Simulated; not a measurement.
# Ni5Cs, PBE: a self-consistent calculation at fixed positions

Program: an electronic-structure code (development build), plane waves with its own PAW datasets. The cell is a known structure type with other elements put in, then strained and with its atoms displaced. It was generated, and needn't be a real material.

## Input

Lengths are in Å, energies in eV and positions fractional. Keys for the starting density, mixing and convergence are left out.

```yaml
crystal:
  lattice:
    - [2.552198, 4.438352, 0.005022]
    - [-2.561628, 4.443796, 0.004739]
    - [0.000233, 0.004634, 4.218944]
  atoms:
    - { symbol: Ni, position: [0.488762, 0.501162, 0.512884] }
    - { symbol: Ni, position: [0.490563, 0.017139, 0.521534] }
    - { symbol: Ni, position: [0.983373, 0.499914, 0.493703] }
    - { symbol: Cs, position: [0.993526, 0.992644, 0.986912] }
    - { symbol: Ni, position: [0.336298, 0.301389, 0.990627] }
    - { symbol: Ni, position: [0.674833, 0.677599, 0.996077] }
kpoints:
  mp_grid: { grid: [4, 4, 4], shift: [0.0, 0.0, 0.5] }
magnetization:
  spin_polarized: false
scf:
  occupations: { method: fermi_dirac }
  lower_state_search: "off"
hamiltonian:
  pseudopotentials: { kind: paw }
  xc: pbe
basis:
  ecutwfc: 420
```

## Result

- Free energy: -34865.4949 eV per cell, -5810.9158 eV per atom (its zero depends on the PAW datasets)
- Energy extrapolated to zero smearing: -34865.2728 eV per cell
- Valence electrons: 99
- k-points at the start of the run: 32
- Spin: not polarised

Electrons near each atom are the smooth valence density's integral over a sphere (radii in Å: Ni 1.38, Cs 1.40). The spheres may overlap, only waves up to 11 Å⁻¹ are summed, and the values aren't ionic charges.

| Atom | Electrons |
|---|---|
| Ni 1 | 17.51 |
| Ni 2 | 17.62 |
| Ni 3 | 17.57 |
| Cs 4 | 6.80 |
| Ni 5 | 17.53 |
| Ni 6 | 17.50 |

Long-wave Fourier components of the smooth valence density, as its integral over the cell times exp(-iG·r), in electrons:

| h k l | d, Å | Re | Im |
|---|---|---|---|
| 1 1 0 | 4.441 | -29.9 | -0.04 |
| 0 1 0 | 4.436 | -22.4 | -2.13 |
| 1 0 0 | 4.428 | -25.6 | 0.35 |
| 0 0 1 | 4.219 | -10.3 | 4.44 |
| 1 1 1 | 3.062 | -1.09 | -1.07 |
| 0 1 1 | 3.059 | 7.21 | 1.97 |
| 1 0 1 | 3.056 | 3.95 | -2.89 |
| 0 1 -1 | 3.055 | 5.91 | -0.26 |
| 1 1 -1 | 3.055 | 0.07 | 0.32 |
| 1 0 -1 | 3.053 | 2.68 | 4.77 |
| 1 2 0 | 2.565 | 13.4 | 5.14 |
| 2 1 0 | 2.560 | 14.4 | -3.98 |
| 1 -1 0 | 2.557 | 14.3 | -4.94 |
| 2 2 0 | 2.220 | 29.8 | 2.60 |

This state isn't known to be the ground state.
